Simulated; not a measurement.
# F6Cs3Ce, PBE: a self-consistent calculation at fixed positions

Program: an electronic-structure code (development build), plane waves with its own PAW datasets. The cell is a known structure type with other elements put in, then strained and with its atoms displaced. It was generated, and needn't be a real material.

## Input

Lengths are in Å, energies in eV and positions fractional. Keys for the starting density, mixing and convergence are left out.

```yaml
crystal:
  lattice:
    - [0.138279, 4.763981, 4.85628]
    - [4.89564, 0.107843, 4.886716]
    - [4.929054, 4.827831, 0.074429]
  atoms:
    - { symbol: F, position: [0.788992, 0.240285, 0.200927] }
    - { symbol: F, position: [0.221637, 0.773475, 0.208337] }
    - { symbol: F, position: [0.25031, 0.784506, 0.736213] }
    - { symbol: F, position: [0.784717, 0.234075, 0.803614] }
    - { symbol: F, position: [0.193176, 0.239391, 0.770438] }
    - { symbol: F, position: [0.807742, 0.763394, 0.208316] }
    - { symbol: Cs, position: [0.491319, 0.508186, 0.476593] }
    - { symbol: Ce, position: [0.017339, 0.991862, 0.998096] }
    - { symbol: Cs, position: [0.228995, 0.2333, 0.249502] }
    - { symbol: Cs, position: [0.720934, 0.765084, 0.757459] }
kpoints:
  mp_grid: { grid: [4, 3, 3], shift: [0.0, 0.5, 0.5] }
magnetization:
  spin_polarized: false
scf:
  occupations: { method: fermi_dirac }
  lower_state_search: "off"
hamiltonian:
  pseudopotentials: { kind: paw }
  xc: pbe
basis:
  ecutwfc: 420
```

## Result

- Free energy: -28450.6952 eV per cell, -2845.0695 eV per atom (its zero depends on the PAW datasets)
- Energy extrapolated to zero smearing: -28450.5765 eV per cell
- Valence electrons: 81
- k-points at the start of the run: 19
- Spin: not polarised

Electrons near each atom are the smooth valence density's integral over a sphere (radii in Å: F 0.96, Cs 1.40, Ce 1.40). The spheres may overlap, only waves up to 11 Å⁻¹ are summed, and the values aren't ionic charges.

| Atom | Electrons |
|---|---|
| F 1 | 6.73 |
| F 2 | 6.81 |
| F 3 | 6.71 |
| F 4 | 6.76 |
| F 5 | 6.76 |
| F 6 | 6.74 |
| Cs 7 | 6.79 |
| Ce 8 | 10.08 |
| Cs 9 | 6.68 |
| Cs 10 | 6.68 |

Long-wave Fourier components of the smooth valence density, as its integral over the cell times exp(-iG·r), in electrons:

| h k l | d, Å | Re | Im |
|---|---|---|---|
| 1 1 1 | 5.672 | 10.9 | -1.69 |
| 0 0 1 | 5.558 | 10.7 | -0.47 |
| 0 1 0 | 5.504 | 8.04 | 0.56 |
| 1 0 0 | 5.460 | 10.9 | -1.55 |
| 0 1 1 | 4.840 | 15.6 | -0.31 |
| 1 1 0 | 4.833 | 16.6 | -5.31 |
| 1 0 1 | 4.740 | 16.8 | 1.31 |
| 1 2 1 | 3.457 | 5.82 | 0.73 |
| 1 1 2 | 3.448 | 8.28 | 2.17 |
| 2 1 1 | 3.399 | 8.63 | 1.07 |
| 1 0 -1 | 3.384 | 7.46 | 4.82 |
| 0 1 -1 | 3.370 | 6.00 | -2.80 |
| 1 -1 0 | 3.328 | 5.05 | 1.10 |
| 1 2 2 | 2.962 | 6.02 | -1.59 |

This state isn't known to be the ground state.
